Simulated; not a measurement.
# Ag3Cr3Se6, PBEsol: a self-consistent calculation at fixed positions

Program: an electronic-structure code (development build), plane waves with its own PAW datasets. The cell is a slab in vacuum. It was generated, and needn't be a real material.

## Input

Lengths are in Å, energies in eV and positions fractional. Keys for the starting density, mixing and convergence are left out.

```yaml
crystal:
  lattice:
    - [7.413418, 0.0, 0.0]
    - [-0.004006, 3.728157, 0.0]
    - [0.0, 0.0, 24.77499384]
  atoms:
    - { symbol: Ag, position: [0.552878, 0.427465, 0.39347527] }
    - { symbol: Ag, position: [0.644673, 0.787718, 0.49178232] }
    - { symbol: Ag, position: [0.735663, 0.276052, 0.62573487] }
    - { symbol: Cr, position: [0.055362, 0.35127, 0.41870884] }
    - { symbol: Cr, position: [0.216253, 0.941426, 0.55291461] }
    - { symbol: Cr, position: [0.334955, 0.270235, 0.65691213] }
    - { symbol: Se, position: [0.82931, 0.363508, 0.34308788] }
    - { symbol: Se, position: [0.956872, 0.87113, 0.47038692] }
    - { symbol: Se, position: [0.118071, 0.38895, 0.59230788] }
    - { symbol: Se, position: [0.257724, 0.891928, 0.36095216] }
    - { symbol: Se, position: [0.371247, 0.396557, 0.4889032] }
    - { symbol: Se, position: [0.492279, 0.809651, 0.59507402] }
kpoints:
  mp_grid: { grid: [3, 5, 1], shift: [0.0, 0.5, 0.0] }
magnetization:
  spin_polarized: false
scf:
  occupations: { method: cold, width: 0.0304 }
  lower_state_search: "off"
hamiltonian:
  pseudopotentials: { kind: paw }
  xc: pbesol
efield:
  axis: 3
  dipole_correction: true
  amplitude: -0.092
basis:
  ecutwfc: 420
```

## Result

- Free energy: -65152.8663 eV per cell, -5429.4055 eV per atom (its zero depends on the PAW datasets)
- Energy extrapolated to zero smearing: -65152.8666 eV per cell
- Valence electrons: 195
- k-points at the start of the run: 8
- Spin: not polarised

Electrons near each atom are the smooth valence density's integral over a sphere (radii in Å: Ag 1.40, Cr 1.40, Se 1.40). The spheres may overlap, only waves up to 11 Å⁻¹ are summed, and the values aren't ionic charges.

| Atom | Electrons |
|---|---|
| Ag 1 | 18.00 |
| Ag 2 | 18.12 |
| Ag 3 | 17.91 |
| Cr 4 | 13.22 |
| Cr 5 | 13.85 |
| Cr 6 | 13.07 |
| Se 7 | 14.85 |
| Se 8 | 15.22 |
| Se 9 | 15.52 |
| Se 10 | 14.74 |
| Se 11 | 15.04 |
| Se 12 | 15.11 |

Long-wave Fourier components of the smooth valence density, as the integral over the cell of the density times exp(-iG·r), in electrons:

| h k l | d, Å | Re | Im |
|---|---|---|---|
| 0 0 1 | 24.775 | -157 | -1.81 |
| 0 0 2 | 12.387 | 68.0 | 0.80 |
| 0 0 3 | 8.258 | 14.2 | 2.13 |
| 1 0 0 | 7.413 | -14.2 | -10.3 |
| 1 0 1 | 7.102 | 19.5 | -1.05 |
| 1 0 -1 | 7.102 | 2.83 | 19.6 |
| 1 0 2 | 6.361 | -14.7 | 5.51 |
| 1 0 -2 | 6.361 | 6.73 | -18.6 |
| 0 0 4 | 6.194 | -46.6 | -2.63 |
| 1 0 3 | 5.517 | 5.65 | -2.65 |
| 1 0 -3 | 5.517 | -11.4 | 7.72 |
| 0 0 5 | 4.955 | 27.3 | -2.99 |
| 1 0 4 | 4.753 | -3.81 | 0.36 |
| 1 0 -4 | 4.753 | 13.6 | 4.25 |

This state isn't known to be the ground state. Spin polarisation was switched off, and a magnetic state may lie much lower.
